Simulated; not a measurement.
# Ag4RhSi2S7, r2SCAN: a self-consistent calculation at fixed positions

Program: an electronic-structure code (development build), plane waves with its own PAW datasets. The cell is a known structure type with other elements put in, then strained and with its atoms displaced. It was generated, and needn't be a real material.

## Input

Lengths are in Å, energies in eV and positions fractional. Keys for the starting density, mixing and convergence are left out.

```yaml
crystal:
  lattice:
    - [0.075759, 5.30613, -0.215224]
    - [5.744435, -2.570711, 0.122026]
    - [1.219179, 0.344583, -8.468305]
  atoms:
    - { symbol: Ag, position: [0.690051, 0.416265, 0.876099] }
    - { symbol: Ag, position: [0.268201, 0.573496, 0.163681] }
    - { symbol: Rh, position: [0.997042, 0.016577, 0.977273] }
    - { symbol: Ag, position: [0.151034, 0.258282, 0.570147] }
    - { symbol: Ag, position: [0.860667, 0.694415, 0.449731] }
    - { symbol: Si, position: [0.393083, 0.85932, 0.721578] }
    - { symbol: Si, position: [0.597151, 0.211074, 0.278108] }
    - { symbol: S, position: [0.057984, 0.569672, 0.656897] }
    - { symbol: S, position: [0.491975, 0.406396, 0.342113] }
    - { symbol: S, position: [0.310382, 0.149282, 0.79536] }
    - { symbol: S, position: [0.186451, 0.859575, 0.212027] }
    - { symbol: S, position: [0.610228, 0.741742, 0.920994] }
    - { symbol: S, position: [0.856197, 0.278331, 0.090688] }
    - { symbol: S, position: [0.74001, 0.99961, 0.505284] }
kpoints:
  mp_grid: { grid: [4, 3, 2], shift: [0.0, 0.5, 0.5] }
magnetization:
  spin_polarized: false
scf:
  occupations: { method: methfessel_paxton, width: 0.0694 }
  lower_state_search: "off"
hamiltonian:
  pseudopotentials: { kind: paw }
  xc: r2scan
basis:
  ecutwfc: 500
```

## Result

- Free energy: -44447.0999 eV per cell, -3174.7928 eV per atom (its zero depends on the PAW datasets)
- Energy extrapolated to zero smearing: -44447.0995 eV per cell
- Valence electrons: 143
- k-points at the start of the run: 12
- Spin: not polarised

Electrons near each atom are the smooth valence density's integral over a sphere (radii in Å: Ag 1.40, Rh 1.40, Si 1.40, S 1.32). The spheres may overlap, only waves up to 11 Å⁻¹ are summed, and the values aren't ionic charges.

| Atom | Electrons |
|---|---|
| Ag 1 | 18.47 |
| Ag 2 | 18.52 |
| Rh 3 | 16.69 |
| Ag 4 | 18.45 |
| Ag 5 | 18.37 |
| Si 6 | 3.60 |
| Si 7 | 4.81 |
| S 8 | 5.65 |
| S 9 | 6.13 |
| S 10 | 6.06 |
| S 11 | 5.65 |
| S 12 | 5.61 |
| S 13 | 5.88 |
| S 14 | 5.53 |

Long-wave Fourier components of the smooth valence density, as its integral over the cell times exp(-iG·r), in electrons:

| h k l | d, Å | Re | Im |
|---|---|---|---|
| 0 0 1 | 8.451 | 4.11 | 1.28 |
| 0 1 0 | 5.725 | -17.7 | -4.65 |
| 0 1 1 | 5.078 | 20.8 | 3.88 |
| 1 0 0 | 4.835 | 21.1 | -0.85 |
| 1 -1 0 | 4.773 | 21.0 | -4.57 |
| 0 1 -1 | 4.461 | -15.4 | -9.32 |
| 1 0 1 | 4.456 | -19.4 | 3.71 |
| 0 0 2 | 4.226 | 21.8 | 2.49 |
| 1 -1 1 | 4.180 | 1.84 | 9.85 |
| 1 -1 -1 | 4.132 | -19.0 | -5.79 |
| 1 0 -1 | 3.978 | 1.67 | 1.42 |
| 0 1 2 | 3.650 | 8.70 | -1.09 |
| 1 0 2 | 3.411 | -14.7 | 7.03 |
| 0 1 -2 | 3.195 | 17.4 | -1.81 |

This state isn't known to be the ground state.
